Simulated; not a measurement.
# B2Au, a composed functional: a self-consistent calculation at fixed positions

Program: an electronic-structure code (development build), plane waves with its own PAW datasets. The cell is a slab in vacuum. It was generated, and needn't be a real material.

## Input

Lengths are in Å, energies in eV and positions fractional. Keys for the starting density, mixing and convergence are left out.

```yaml
crystal:
  lattice:
    - [3.116191, 0.0, 0.0]
    - [-1.817618, 4.39199, 0.0]
    - [0.0, 0.0, 17.68593753]
  atoms:
    - { symbol: B, position: [0.449561, 0.382881, 0.48060783] }
    - { symbol: B, position: [0.907382, 0.227717, 0.51939217] }
    - { symbol: Au, position: [0.18515, 0.821015, 0.49931687] }
kpoints:
  mp_grid: { grid: [6, 4, 1], shift: [0.5, 0.5, 0.0] }
magnetization:
  spin_polarized: false
scf:
  occupations: { method: fermi_dirac }
  lower_state_search: "off"
hamiltonian:
  pseudopotentials: { kind: paw }
  xc: { exchange: slater, correlation: pbe }
efield:
  axis: 3
  dipole_correction: true
  amplitude: -0.039
basis:
  ecutwfc: 420
```

## Result

- Free energy: -13058.5506 eV per cell, -4352.8502 eV per atom (its zero depends on the PAW datasets)
- Energy extrapolated to zero smearing: -13058.5227 eV per cell
- Valence electrons: 25
- k-points at the start of the run: 12
- Spin: not polarised

Electrons near each atom are the smooth valence density's integral over a sphere (radii in Å: B 1.15, Au 1.40). The spheres may overlap, only waves up to 11 Å⁻¹ are summed, and the values aren't ionic charges.

| Atom | Electrons |
|---|---|
| B 1 | 2.59 |
| B 2 | 2.62 |
| Au 3 | 17.71 |

Long-wave Fourier components of the smooth valence density, as its integral over the cell times exp(-iG·r), in electrons:

| h k l | d, Å | Re | Im |
|---|---|---|---|
| 0 0 1 | 17.686 | -24.5 | -0.08 |
| 0 0 2 | 8.843 | 23.1 | 0.15 |
| 0 0 3 | 5.895 | -21.0 | -0.21 |
| 0 0 4 | 4.421 | 18.5 | 0.25 |
| 0 1 0 | 4.392 | 5.23 | 10.1 |
| 0 1 1 | 4.263 | -5.05 | -9.86 |
| 0 1 -1 | 4.263 | -5.30 | -10.2 |
| 0 1 2 | 3.933 | 4.79 | 9.47 |
| 0 1 -2 | 3.933 | 5.26 | 10.1 |
| 0 0 5 | 3.537 | -15.9 | -0.28 |
| 0 1 3 | 3.522 | -4.46 | -8.97 |
| 0 1 -3 | 3.522 | -5.10 | -9.75 |
| 0 1 4 | 3.116 | 4.08 | 8.37 |
| 0 1 -4 | 3.116 | 4.82 | 9.22 |

This state isn't known to be the ground state.
